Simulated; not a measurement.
# Mo6Se8, BLYP: a self-consistent calculation at fixed positions

Program: an electronic-structure code (development build), plane waves with its own PAW datasets. The cell is strained, with displaced atoms. It was generated, and needn't be a real material.

## Input

Lengths are in Å, energies in eV and positions fractional. Keys for the starting density, mixing and convergence are left out.

```yaml
crystal:
  lattice:
    - [4.82039, 2.785856, 3.776543]
    - [-4.809284, 2.784416, 3.76342]
    - [0.004306, -5.566935, 3.767514]
  atoms:
    - { symbol: Mo, position: [0.197053, 0.405157, 0.574613] }
    - { symbol: Mo, position: [0.54655, 0.212228, 0.416691] }
    - { symbol: Mo, position: [0.408561, 0.552762, 0.219355] }
    - { symbol: Mo, position: [0.769059, 0.581555, 0.459372] }
    - { symbol: Mo, position: [0.450381, 0.761718, 0.590292] }
    - { symbol: Mo, position: [0.584626, 0.442573, 0.776516] }
    - { symbol: Se, position: [0.38663, 0.137136, 0.747493] }
    - { symbol: Se, position: [0.745125, 0.386229, 0.136085] }
    - { symbol: Se, position: [0.125628, 0.747591, 0.367688] }
    - { symbol: Se, position: [0.623226, 0.870271, 0.264039] }
    - { symbol: Se, position: [0.256943, 0.613021, 0.857971] }
    - { symbol: Se, position: [0.872102, 0.242455, 0.614039] }
    - { symbol: Se, position: [0.223119, 0.230003, 0.209759] }
    - { symbol: Se, position: [0.787516, 0.807757, 0.780881] }
kpoints:
  mp_grid: { grid: [3, 3, 3], shift: [0.0, 0.5, 0.0] }
magnetization:
  spin_polarized: false
scf:
  occupations: { method: fermi_dirac }
  lower_state_search: "off"
hamiltonian:
  pseudopotentials: { kind: paw }
  xc: blyp
basis:
  ecutwfc: 420
```

## Result

- Free energy: -73661.7249 eV per cell, -5261.5518 eV per atom (its zero depends on the PAW datasets)
- Energy extrapolated to zero smearing: -73661.5607 eV per cell
- Valence electrons: 212
- k-points at the start of the run: 14
- Spin: not polarised

Electrons near each atom are the smooth valence density's integral over a sphere (radii in Å: Mo 1.40, Se 1.40). The spheres may overlap, only waves up to 11 Å⁻¹ are summed, and the values aren't ionic charges.

| Atom | Electrons |
|---|---|
| Mo 1 | 12.84 |
| Mo 2 | 12.81 |
| Mo 3 | 12.81 |
| Mo 4 | 12.86 |
| Mo 5 | 12.87 |
| Mo 6 | 12.86 |
| Se 7 | 15.28 |
| Se 8 | 15.20 |
| Se 9 | 15.12 |
| Se 10 | 15.23 |
| Se 11 | 15.38 |
| Se 12 | 15.27 |
| Se 13 | 15.12 |
| Se 14 | 15.03 |

Long-wave Fourier components of the smooth valence density, as its integral over the cell times exp(-iG·r), in electrons:

| h k l | d, Å | Re | Im |
|---|---|---|---|
| 1 0 0 | 6.722 | -35.0 | 0.55 |
| 0 0 1 | 6.716 | -36.4 | 2.33 |
| 0 1 0 | 6.706 | -35.1 | -2.19 |
| 1 0 -1 | 4.821 | -0.90 | -3.25 |
| 0 1 -1 | 4.820 | -2.45 | -0.97 |
| 1 -1 0 | 4.815 | 2.45 | 4.12 |
| 1 0 1 | 4.684 | -2.73 | -3.43 |
| 1 1 0 | 4.683 | -3.63 | 4.60 |
| 0 1 1 | 4.675 | -2.18 | -0.06 |
| 1 1 -1 | 3.918 | 13.2 | 1.90 |
| 1 -1 1 | 3.916 | 7.47 | 0.27 |
| 1 -1 -1 | 3.911 | 15.5 | -3.17 |
| 1 1 1 | 3.769 | 1.48 | 3.03 |
| 2 0 0 | 3.361 | -36.4 | -1.14 |

This state isn't known to be the ground state.
